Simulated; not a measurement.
# Si2S2Ni2, revPBE with spin-orbit coupling: a self-consistent calculation at fixed positions

Program: an electronic-structure code (development build), plane waves with its own PAW datasets. The cell is a known structure type with other elements put in, at an estimated volume. It was generated, and needn't be a real material.

## Input

Lengths are in Å, energies in eV and positions fractional. Keys for the starting density, mixing and convergence are left out.

```yaml
crystal:
  lattice:
    - [3.382957, 0.0, 0.0]
    - [0.0, 3.382957, 0.0]
    - [0.0, 0.0, 7.690272]
  atoms:
    - { symbol: Si, position: [0.0, 0.0, 0.0] }
    - { symbol: Si, position: [0.5, 0.5, 0.0] }
    - { symbol: S, position: [0.0, 0.5, 0.622] }
    - { symbol: S, position: [0.5, 0.0, 0.378] }
    - { symbol: Ni, position: [0.0, 0.5, 0.271], spin: 2, spin_axis: [0.0, 0.0, 1.0] }
    - { symbol: Ni, position: [0.5, 0.0, 0.729], spin: 2, spin_axis: [0.0, 0.0, 1.0] }
kpoints:
  mp_grid: { grid: [5, 5, 3], shift: [0.0, 0.0, 0.0] }
magnetization:
  noncollinear: true
  spin_orbit: true
scf:
  occupations: { method: methfessel_paxton, width: 0.1618 }
hamiltonian:
  pseudopotentials: { kind: paw_fr }
  xc: revpbe
basis:
  ecutwfc: 420
```

## Result

- Free energy: -14770.8118 eV per cell, -2461.8020 eV per atom (its zero depends on the PAW datasets)
- Energy extrapolated to zero smearing: -14770.8112 eV per cell
- Valence electrons: 56
- k-points at the start of the run: 12
- Spin: spinor wavefunctions, with every site's spin moment under 0.01 μB

Electrons near each atom are the smooth valence density's integral over a sphere (radii in Å: Si 1.40, S 1.32, Ni 1.38). The spheres may overlap, only waves up to 11 Å⁻¹ are summed, and the values aren't ionic charges.

| Atom | Electrons |
|---|---|
| Si 1 | 3.65 |
| Si 2 | 3.65 |
| S 3 | 5.18 |
| S 4 | 5.18 |
| Ni 5 | 17.46 |
| Ni 6 | 17.46 |

Long-wave Fourier components of the smooth valence density, as its integral over the cell times exp(-iG·r), in electrons:

| h k l | d, Å | Re | Im |
|---|---|---|---|
| 0 0 1 | 7.690 | -5.54 | 0.00 |
| 0 0 2 | 3.845 | -25.0 | 0.00 |
| 0 1 1 | 3.097 | 0.00 | 23.6 |
| 0 1 -1 | 3.097 | 0.00 | -23.6 |
| 1 0 1 | 3.097 | 0.00 | -23.6 |
| 1 0 -1 | 3.097 | 0.00 | 23.6 |
| 0 0 3 | 2.563 | 13.3 | 0.00 |
| 0 1 2 | 2.540 | 0.00 | -2.78 |
| 0 1 -2 | 2.540 | 0.00 | 2.78 |
| 1 0 2 | 2.540 | 0.00 | 2.78 |
| 1 0 -2 | 2.540 | 0.00 | -2.78 |
| 1 1 0 | 2.392 | -26.3 | 0.00 |
| 1 -1 0 | 2.392 | -26.3 | 0.00 |
| 1 1 1 | 2.284 | 5.46 | 0.00 |

This state isn't known to be the ground state.
